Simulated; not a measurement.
# PtCoO2, r2SCAN +U: a self-consistent calculation at fixed positions

Program: an electronic-structure code (development build), plane waves with its own PAW datasets. The cell is a known structure type with other elements put in, then strained and with its atoms displaced. It was generated, and needn't be a real material.

## Input

Lengths are in Å, energies in eV and positions fractional. Keys for the starting density, mixing and convergence are left out.

```yaml
crystal:
  lattice:
    - [1.425122, 2.459801, -0.00313]
    - [-1.436412, 2.466319, -0.002307]
    - [0.002039, -1.648615, 5.999066]
  atoms:
    - { symbol: Pt, position: [0.882916, 0.976309, 0.983475], spin: 0.0 }
    - { symbol: Co, position: [0.516476, 0.605149, 0.528706], spin: 3.0 }
    - { symbol: O, position: [0.027484, 0.118174, 0.336305], spin: 0.0 }
    - { symbol: O, position: [0.944507, 0.942136, 0.68276], spin: 0.0 }
kpoints:
  mp_grid: { grid: [7, 7, 3], shift: [0.0, 0.0, 0.5] }
magnetization:
  spin_polarized: true
scf:
  occupations: { method: fermi_dirac, width: 0.0474 }
hamiltonian:
  pseudopotentials: { kind: paw }
  xc: r2scan
  hubbard:
    projectors: atomic
    sites: [{ species: Co, l: d, u: 5.42, j: 0.61 }]
basis:
  ecutwfc: 500
```

## Result

- Free energy: -18800.8031 eV per cell, -4700.2008 eV per atom (its zero depends on the PAW datasets)
- Energy extrapolated to zero smearing: -18800.7974 eV per cell
- Valence electrons: 47
- k-points at the start of the run: 74
- Spin: collinear
- Total spin moment of the cell: about 2.2 μB

Electrons near each atom are the smooth valence density's integral over a sphere (radii in Å: Pt 1.40, Co 1.39, O 0.95). The spheres may overlap, only waves up to 11 Å⁻¹ are summed, and the values aren't ionic charges. The spin moments are the program's own, from other spheres that don't overlap.

| Atom | Electrons | Spin moment, μB |
|---|---|---|
| Pt 1 | 17.11 | -0.04 |
| Co 2 | 17.75 | 2.16 |
| O 3 | 5.73 | -0.13 |
| O 4 | 5.94 | -0.02 |

Eigenvalues of the Hubbard occupation matrices (spin up; spin down):

- Co 2 3d: 0.88 0.98 0.99 0.99 1.00; 0.11 0.21 0.32 0.99 0.99

Long-wave Fourier components of the smooth valence density, as its integral over the cell times exp(-iG·r), in electrons:

| h k l | d, Å | Re | Im |
|---|---|---|---|
| 0 0 1 | 5.997 | -4.83 | 4.65 |
| 0 0 2 | 2.999 | 17.2 | -1.52 |
| 0 1 0 | 2.456 | 6.12 | 6.90 |
| 1 0 0 | 2.446 | 2.63 | 7.56 |
| 1 1 -1 | 2.441 | -0.72 | 12.0 |
| 0 1 -1 | 2.390 | 18.5 | -4.76 |
| 1 0 -1 | 2.382 | 16.0 | 5.48 |
| 1 1 0 | 2.374 | 18.1 | -1.65 |
| 0 1 1 | 2.171 | 8.23 | -4.35 |
| 1 0 1 | 2.163 | 10.0 | 2.41 |
| 1 1 -2 | 2.162 | 8.54 | 0.45 |
| 0 1 -2 | 2.042 | -8.34 | 2.87 |
| 1 0 -2 | 2.038 | -8.30 | -0.09 |
| 1 1 1 | 2.030 | -7.96 | 14.3 |

This state isn't known to be the ground state.
